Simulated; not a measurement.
# O2LiRh, LDA with spin-orbit coupling: a self-consistent calculation at fixed positions

Program: an electronic-structure code (development build), plane waves with its own PAW datasets. The cell is a known structure type with other elements put in, then strained and with its atoms displaced. It was generated, and needn't be a real material.

## Input

Lengths are in Å, energies in eV and positions fractional. Keys for the starting density, mixing and convergence are left out.

```yaml
crystal:
  lattice:
    - [2.955357, -0.002932, 0.010211]
    - [-1.480218, 2.583732, -0.012089]
    - [0.018624, -1.734878, 4.975459]
  atoms:
    - { symbol: O, position: [0.194169, 0.440454, 0.70421] }
    - { symbol: O, position: [0.791753, 0.530283, 0.280222] }
    - { symbol: Li, position: [0.984066, 0.947918, 0.945233] }
    - { symbol: Rh, position: [0.488759, 0.935118, 0.484892], spin: 1, spin_axis: [0.00353, -0.32924, 0.94424] }
kpoints:
  mp_grid: { grid: [7, 7, 4], shift: [0.0, 0.0, 0.5] }
magnetization:
  noncollinear: true
  spin_orbit: true
scf:
  occupations: { method: fermi_dirac, width: 0.0294 }
hamiltonian:
  pseudopotentials: { kind: paw_fr }
  xc: lda
basis:
  ecutwfc: 420
```

## Result

- Free energy: -7592.1988 eV per cell, -1898.0497 eV per atom (its zero depends on the PAW datasets)
- Energy extrapolated to zero smearing: -7592.1988 eV per cell
- Valence electrons: 32
- k-points at the start of the run: 196
- Spin: spinor wavefunctions, with every site's spin moment under 0.01 μB

Electrons near each atom are the smooth valence density's integral over a sphere (radii in Å: O 0.95, Li 1.40, Rh 1.40). The spheres may overlap, only waves up to 11 Å⁻¹ are summed, and the values aren't ionic charges.

| Atom | Electrons |
|---|---|
| O 1 | 5.73 |
| O 2 | 5.73 |
| Li 3 | 3.07 |
| Rh 4 | 17.13 |

Long-wave Fourier components of the smooth valence density, as the integral over the cell of the density times exp(-iG·r), in electrons:

| h k l | d, Å | Re | Im |
|---|---|---|---|
| 0 0 1 | 4.971 | -14.3 | -0.64 |
| 0 1 -1 | 2.547 | -7.36 | -2.82 |
| 1 0 0 | 2.527 | -5.04 | -0.38 |
| 1 -1 0 | 2.526 | -7.13 | 2.61 |
| 0 0 2 | 2.485 | 3.20 | 2.08 |
| 0 1 0 | 2.436 | 2.33 | 3.34 |
| 1 -1 1 | 2.434 | 2.82 | -1.91 |
| 1 0 -1 | 2.421 | 2.80 | -0.59 |
| 0 1 -2 | 2.128 | 14.9 | 1.01 |
| 1 0 1 | 2.115 | 14.0 | 2.38 |
| 1 -1 -1 | 2.106 | 14.0 | -4.45 |
| 1 -1 2 | 1.954 | -2.37 | 1.75 |
| 0 1 1 | 1.947 | -1.71 | -1.79 |
| 1 0 -2 | 1.941 | -4.27 | -0.10 |

This state isn't known to be the ground state.
